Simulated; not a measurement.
# PdMn3N, a composed functional: a self-consistent calculation at fixed positions

Program: an electronic-structure code (development build), plane waves with its own PAW datasets. The cell matches entry 1009045 of the Crystallography Open Database, at 0.970 times its volume per atom.

## Input

Lengths are in Å, energies in eV and positions fractional. Keys for the starting density, mixing and convergence are left out.

```yaml
crystal:
  lattice:
    - [3.93936336, 0.0, 0.0]
    - [0.0, 3.93936336, 0.0]
    - [0.0, 0.0, 3.93936336]
  atoms:
    - { symbol: Pd, position: [0.0, 0.0, 0.0], spin: 1.0 }
    - { symbol: Mn, position: [0.0, 0.5, 0.5], spin: 4.5 }
    - { symbol: Mn, position: [0.5, 0.0, 0.5], spin: 4.5 }
    - { symbol: Mn, position: [0.5, 0.5, 0.0], spin: 4.5 }
    - { symbol: "N", position: [0.5, 0.5, 0.5] }
kpoints:
  mp_grid: { grid: [5, 5, 5], shift: [0, 0, 0] }
magnetization:
  spin_polarized: true
scf:
  occupations: { method: methfessel_paxton, width: 0.0613 }
hamiltonian:
  pseudopotentials: { kind: paw }
  xc:
    exchange: hjs_pbesol
    correlation: pbesol
    exx: { coeff: 0.307, omega: 0.187 }
basis:
  ecutwfc: 420
```

## Result

- Free energy: -18950.4220 eV per cell, -3790.0844 eV per atom (its zero depends on the PAW datasets)
- Energy extrapolated to zero smearing: -18950.4222 eV per cell
- Valence electrons: 68
- k-points at the start of the run: 10
- Spin: collinear
- Total spin moment of the cell: about 4.0 μB

Electrons near each atom are the smooth valence density's integral over a sphere (radii in Å: Pd 1.40, Mn 1.40, N 1.02). The spheres may overlap, only waves up to 11 Å⁻¹ are summed, and the values aren't ionic charges. The spin moments are the program's own, from other spheres that don't overlap.

| Atom | Electrons | Spin moment, μB |
|---|---|---|
| Pd 1 | 17.52 | 0.08 |
| Mn 2 | 14.76 | -3.55 |
| Mn 3 | 14.75 | 3.55 |
| Mn 4 | 14.75 | 3.55 |
| N 5 | 5.24 | -0.04 |

Long-wave Fourier components of the smooth valence density, as its integral over the cell times exp(-iG·r), in electrons:

| h k l | d, Å | Re | Im |
|---|---|---|---|
| 0 0 1 | 3.939 | -1.93 | 0.00 |
| 0 1 0 | 3.939 | -1.93 | 0.00 |
| 1 0 0 | 3.939 | -1.91 | 0.00 |
| 0 1 1 | 2.786 | 4.32 | 0.00 |
| 0 1 -1 | 2.786 | 4.32 | 0.00 |
| 1 0 1 | 2.786 | 4.32 | 0.00 |
| 1 0 -1 | 2.786 | 4.32 | 0.00 |
| 1 1 0 | 2.786 | 4.32 | 0.00 |
| 1 -1 0 | 2.786 | 4.32 | 0.00 |
| 1 1 1 | 2.274 | 31.6 | 0.00 |
| 1 1 -1 | 2.274 | 31.6 | 0.00 |
| 1 -1 1 | 2.274 | 31.6 | 0.00 |
| 1 -1 -1 | 2.274 | 31.6 | 0.00 |
| 0 0 2 | 1.970 | 31.6 | 0.00 |

This state isn't known to be the ground state.
